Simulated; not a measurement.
# O8Th2Si2, PBE: a self-consistent calculation at fixed positions

Program: an electronic-structure code (development build), plane waves with its own PAW datasets. The cell matches entry 4031204 of the Crystallography Open Database, at 1.035 times its volume per atom.

## Input

Lengths are in Å, energies in eV and positions fractional. Keys for the starting density, mixing and convergence are left out.

```yaml
crystal:
  lattice:
    - [-3.615379, 3.615379, 3.191022]
    - [3.615379, -3.615379, 3.191022]
    - [3.615379, 3.615379, -3.191022]
  atoms:
    - { symbol: O, position: [0.526, 0.357, 0.169] }
    - { symbol: O, position: [0.107, 0.438, 0.331] }
    - { symbol: O, position: [0.188, 0.357, 0.831] }
    - { symbol: O, position: [0.107, 0.776, 0.669] }
    - { symbol: O, position: [0.224, 0.893, 0.331] }
    - { symbol: O, position: [0.643, 0.474, 0.831] }
    - { symbol: O, position: [0.562, 0.893, 0.669] }
    - { symbol: O, position: [0.643, 0.812, 0.169] }
    - { symbol: Th, position: [0.0, 0.0, 0.0] }
    - { symbol: Th, position: [0.75, 0.25, 0.5] }
    - { symbol: Si, position: [0.5, 0.5, 0.0] }
    - { symbol: Si, position: [0.25, 0.75, 0.5] }
kpoints:
  mp_grid: { grid: [4, 4, 4], shift: [0.5, 0.5, 0.5] }
magnetization:
  spin_polarized: false
scf:
  occupations: { method: fermi_dirac }
  lower_state_search: "off"
hamiltonian:
  pseudopotentials: { kind: paw }
  xc: pbe
basis:
  ecutwfc: 420
```

## Result

- Free energy: -32295.0938 eV per cell, -2691.2578 eV per atom (its zero depends on the PAW datasets)
- Energy extrapolated to zero smearing: -32295.0938 eV per cell
- Valence electrons: 80
- k-points at the start of the run: 11
- Spin: not polarised

Electrons near each atom are the smooth valence density's integral over a sphere (radii in Å: O 0.95, Th 1.40, Si 1.40). The spheres may overlap, only waves up to 11 Å⁻¹ are summed, and the values aren't ionic charges.

| Atom | Electrons |
|---|---|
| O 1 | 5.90 |
| O 2 | 5.90 |
| O 3 | 5.90 |
| O 4 | 5.90 |
| O 5 | 5.90 |
| O 6 | 5.90 |
| O 7 | 5.90 |
| O 8 | 5.90 |
| Th 9 | 8.37 |
| Th 10 | 8.37 |
| Si 11 | 9.38 |
| Si 12 | 9.38 |

Long-wave Fourier components of the smooth valence density, as its integral over the cell times exp(-iG·r), in electrons:

| h k l | d, Å | Re | Im |
|---|---|---|---|
| 0 1 0 | 4.785 | -0.83 | 0.83 |
| 0 1 -1 | 4.785 | -0.83 | -0.83 |
| 1 0 0 | 4.785 | -0.83 | -0.83 |
| 1 0 -1 | 4.785 | -0.83 | 0.83 |
| 1 -1 1 | 3.615 | 22.9 | 0.00 |
| 1 -1 -1 | 3.615 | 22.9 | 0.00 |
| 0 1 1 | 2.885 | -4.11 | -4.11 |
| 0 1 -2 | 2.885 | -4.11 | 4.11 |
| 1 0 1 | 2.885 | -4.11 | 4.11 |
| 1 0 -2 | 2.885 | -4.11 | -4.11 |
| 1 -2 0 | 2.885 | -4.11 | 4.11 |
| 1 -2 1 | 2.885 | -4.11 | -4.11 |
| 2 -1 0 | 2.885 | -4.11 | 4.11 |
| 2 -1 -1 | 2.885 | -4.11 | -4.11 |

This state isn't known to be the ground state.
